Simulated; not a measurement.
# Na2BeCdH6, PBEsol with spin-orbit coupling: a self-consistent calculation at fixed positions

Program: an electronic-structure code (development build), plane waves with its own PAW datasets. The cell is a crystal's, with a point defect. It was generated, and needn't be a real material.

## Input

Lengths are in Å, energies in eV and positions fractional. Keys for the starting density, mixing and convergence are left out.

```yaml
crystal:
  lattice:
    - [3.546877, -0.007255, -3.546127]
    - [-0.002521, 3.542826, 0.004734]
    - [3.560501, 0.002213, 3.559751]
  atoms:
    - { symbol: Na, position: [0.004413, 0.542751, 0.494202] }
    - { symbol: Na, position: [0.465494, 0.508554, 0.991785] }
    - { symbol: Be, position: [0.97592, 0.024236, 0.993704] }
    - { symbol: Cd, position: [0.512971, 0.03189, 0.475424] }
    - { symbol: H, position: [0.266094, 0.987856, 0.74512] }
    - { symbol: H, position: [0.759994, 0.016415, 0.259769] }
    - { symbol: H, position: [0.306069, 0.987878, 0.261794] }
    - { symbol: H, position: [0.720657, 0.975738, 0.757246] }
    - { symbol: H, position: [0.957712, 0.510666, 0.054829] }
    - { symbol: H, position: [0.479585, 0.519536, 0.477797] }
kpoints:
  mp_grid: { grid: [4, 5, 4], shift: [0.5, 0.5, 0.5] }
magnetization:
  noncollinear: true
  spin_orbit: true
scf:
  occupations: { method: fermi_dirac }
hamiltonian:
  pseudopotentials: { kind: paw_fr }
  xc: pbesol
basis:
  ecutwfc: 420
```

## Result

- Free energy: -11320.2368 eV per cell, -1132.0237 eV per atom (its zero depends on the PAW datasets)
- Energy extrapolated to zero smearing: -11320.2300 eV per cell
- Valence electrons: 46
- k-points at the start of the run: 40
- Spin: spinor wavefunctions, with every site's spin moment under 0.01 μB

Electrons near each atom are the smooth valence density's integral over a sphere (radii in Å: Na 1.40, Be 1.31, Cd 1.40, H 0.66). The spheres may overlap, only waves up to 11 Å⁻¹ are summed, and the values aren't ionic charges.

| Atom | Electrons |
|---|---|
| Na 1 | 8.34 |
| Na 2 | 8.35 |
| Be 3 | 1.67 |
| Cd 4 | 19.58 |
| H 5 | 0.65 |
| H 6 | 0.72 |
| H 7 | 0.78 |
| H 8 | 0.68 |
| H 9 | 0.64 |
| H 10 | 0.72 |

Long-wave Fourier components of the smooth valence density, as its integral over the cell times exp(-iG·r), in electrons:

| h k l | d, Å | Re | Im |
|---|---|---|---|
| 0 0 1 | 5.035 | -15.7 | -2.91 |
| 1 0 0 | 5.016 | -16.1 | -0.18 |
| 1 0 1 | 3.554 | 3.31 | -0.50 |
| 1 0 -1 | 3.553 | 2.57 | -3.58 |
| 0 1 0 | 3.543 | 3.01 | -0.49 |
| 0 1 1 | 2.899 | -13.0 | -0.66 |
| 1 -1 0 | 2.898 | -13.1 | -1.24 |
| 0 1 -1 | 2.896 | -12.0 | 2.83 |
| 1 1 0 | 2.890 | -12.2 | 6.45 |
| 0 0 2 | 2.517 | 22.2 | 4.68 |
| 1 -1 -1 | 2.512 | 22.7 | 1.68 |
| 1 -1 1 | 2.511 | 22.0 | 6.89 |
| 2 0 0 | 2.508 | 22.2 | 1.30 |
| 1 1 1 | 2.507 | 22.5 | -1.83 |

This state isn't known to be the ground state.
